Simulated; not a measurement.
# B2Cl6, a composed functional: a self-consistent calculation at fixed positions

Program: an electronic-structure code (development build), plane waves with its own PAW datasets. The cell is disordered. It was generated, and needn't be a real material.

## Input

Lengths are in Å, energies in eV and positions fractional. Keys for the starting density, mixing and convergence are left out.

```yaml
crystal:
  lattice:
    - [7.000233, 0.409195, -0.251675]
    - [0.329667, 6.20256, 0.795452]
    - [0.543109, 0.483722, 5.516878]
  atoms:
    - { symbol: B, position: [0.051485, 0.846107, 0.979859] }
    - { symbol: B, position: [0.580817, 0.693201, 0.722969] }
    - { symbol: Cl, position: [0.09521, 0.347215, 0.054959] }
    - { symbol: Cl, position: [0.690213, 0.532269, 0.250326] }
    - { symbol: Cl, position: [0.015007, 0.670112, 0.531003] }
    - { symbol: Cl, position: [0.355857, 0.29192, 0.578008] }
    - { symbol: Cl, position: [0.372008, 0.923819, 0.267801] }
    - { symbol: Cl, position: [0.703229, 0.170175, 0.931932] }
kpoints:
  mp_grid: { grid: [3, 3, 4], shift: [0.0, 0.0, 0.5] }
magnetization:
  spin_polarized: false
scf:
  occupations: { method: fermi_dirac, width: 0.0775 }
  lower_state_search: "off"
hamiltonian:
  pseudopotentials: { kind: paw }
  xc: { exchange: r2scan, correlation: pbesol }
basis:
  ecutwfc: 500
```

## Result

- Free energy: -6821.3518 eV per cell, -852.6690 eV per atom (its zero depends on the PAW datasets)
- Energy extrapolated to zero smearing: -6821.2082 eV per cell
- Valence electrons: 48
- k-points at the start of the run: 18
- Spin: not polarised

Electrons near each atom are the smooth valence density's integral over a sphere (radii in Å: B 1.15, Cl 1.28). The spheres may overlap, only waves up to 11 Å⁻¹ are summed, and the values aren't ionic charges.

| Atom | Electrons |
|---|---|
| B 1 | 1.67 |
| B 2 | 1.65 |
| Cl 3 | 5.91 |
| Cl 4 | 5.93 |
| Cl 5 | 5.97 |
| Cl 6 | 5.90 |
| Cl 7 | 5.93 |
| Cl 8 | 5.94 |

Long-wave Fourier components of the smooth valence density, as its integral over the cell times exp(-iG·r), in electrons:

| h k l | d, Å | Re | Im |
|---|---|---|---|
| 1 0 0 | 6.970 | -0.67 | -1.30 |
| 0 1 0 | 6.086 | -4.98 | -2.90 |
| 0 0 1 | 5.426 | 0.88 | -4.89 |
| 1 1 0 | 4.813 | -5.92 | 0.08 |
| 0 1 1 | 4.558 | 7.26 | -6.32 |
| 1 -1 0 | 4.385 | -3.52 | -6.40 |
| 1 0 1 | 4.379 | 1.88 | 7.05 |
| 1 0 -1 | 4.191 | 3.07 | 3.66 |
| 1 1 1 | 4.019 | -7.81 | -2.79 |
| 0 1 -1 | 3.681 | -0.10 | -7.02 |
| 1 -1 -1 | 3.639 | -1.28 | 6.21 |
| 2 0 0 | 3.485 | -0.34 | -3.45 |
| 1 1 -1 | 3.291 | 13.8 | -5.00 |
| 1 -1 1 | 3.221 | -6.40 | 9.62 |

This state isn't known to be the ground state.
